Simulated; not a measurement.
# Zn2Cr3FeSe8, r2SCAN: a self-consistent calculation at fixed positions

Program: an electronic-structure code (development build), plane waves with its own PAW datasets. The cell is a crystal's, with a point defect. It was generated, and needn't be a real material.

## Input

Lengths are in Å, energies in eV and positions fractional. Keys for the starting density, mixing and convergence are left out.

```yaml
crystal:
  lattice:
    - [0.018432, 5.120186, 5.257251]
    - [5.184925, -0.035653, 5.311335]
    - [5.257992, 5.247337, -0.10872]
  atoms:
    - { symbol: Zn, position: [0.015742, 0.995322, 0.996337] }
    - { symbol: Zn, position: [0.234563, 0.250512, 0.245851] }
    - { symbol: Cr, position: [0.637954, 0.629023, 0.627053] }
    - { symbol: Cr, position: [0.118416, 0.599638, 0.633972] }
    - { symbol: Fe, position: [0.647534, 0.62031, 0.11186] }
    - { symbol: Cr, position: [0.595029, 0.128861, 0.638086] }
    - { symbol: Se, position: [0.373451, 0.378557, 0.39877] }
    - { symbol: Se, position: [0.395716, 0.862264, 0.865441] }
    - { symbol: Se, position: [0.348892, 0.387437, 0.84814] }
    - { symbol: Se, position: [0.880397, 0.397224, 0.854223] }
    - { symbol: Se, position: [0.842797, 0.394176, 0.398581] }
    - { symbol: Se, position: [0.842512, 0.875332, 0.867803] }
    - { symbol: Se, position: [0.390457, 0.850504, 0.390221] }
    - { symbol: Se, position: [0.855089, 0.857844, 0.427524] }
kpoints:
  mp_grid: { grid: [3, 3, 3], shift: [0.0, 0.5, 0.0] }
magnetization:
  spin_polarized: false
scf:
  occupations: { method: fermi_dirac }
  lower_state_search: "off"
hamiltonian:
  pseudopotentials: { kind: paw }
  xc: r2scan
total_charge: 1
basis:
  ecutwfc: 500
```

## Result

- Free energy: -65122.1939 eV per cell, -4651.5853 eV per atom (its zero depends on the PAW datasets)
- Energy extrapolated to zero smearing: -65121.8795 eV per cell
- Valence electrons: 209
- k-points at the start of the run: 14
- Spin: not polarised

Electrons near each atom are the smooth valence density's integral over a sphere (radii in Å: Zn 1.40, Cr 1.40, Fe 1.40, Se 1.40). The spheres may overlap, only waves up to 11 Å⁻¹ are summed, and the values aren't ionic charges.

| Atom | Electrons |
|---|---|
| Zn 1 | 11.28 |
| Zn 2 | 11.30 |
| Cr 3 | 13.37 |
| Cr 4 | 13.48 |
| Fe 5 | 15.41 |
| Cr 6 | 13.33 |
| Se 7 | 15.13 |
| Se 8 | 15.18 |
| Se 9 | 15.16 |
| Se 10 | 15.19 |
| Se 11 | 15.10 |
| Se 12 | 15.08 |
| Se 13 | 15.01 |
| Se 14 | 15.14 |

Long-wave Fourier components of the smooth valence density, as its integral over the cell times exp(-iG·r), in electrons:

| h k l | d, Å | Re | Im |
|---|---|---|---|
| 0 0 1 | 6.181 | -13.8 | 19.7 |
| 0 1 0 | 6.066 | -17.0 | 13.9 |
| 1 1 1 | 6.014 | -13.3 | -18.9 |
| 1 0 0 | 5.984 | -11.9 | 13.2 |
| 1 1 0 | 5.337 | -15.5 | -4.51 |
| 0 1 1 | 5.211 | 2.85 | 1.96 |
| 1 0 1 | 5.199 | 2.51 | 0.44 |
| 0 1 -1 | 3.783 | 18.5 | 1.58 |
| 1 0 -1 | 3.747 | 18.0 | -1.97 |
| 1 1 2 | 3.713 | 19.2 | 0.72 |
| 1 2 1 | 3.710 | 20.6 | 6.19 |
| 2 1 1 | 3.668 | 20.3 | 0.51 |
| 1 -1 0 | 3.649 | 21.1 | 2.46 |
| 1 1 -1 | 3.245 | 26.3 | -18.9 |

This state isn't known to be the ground state.
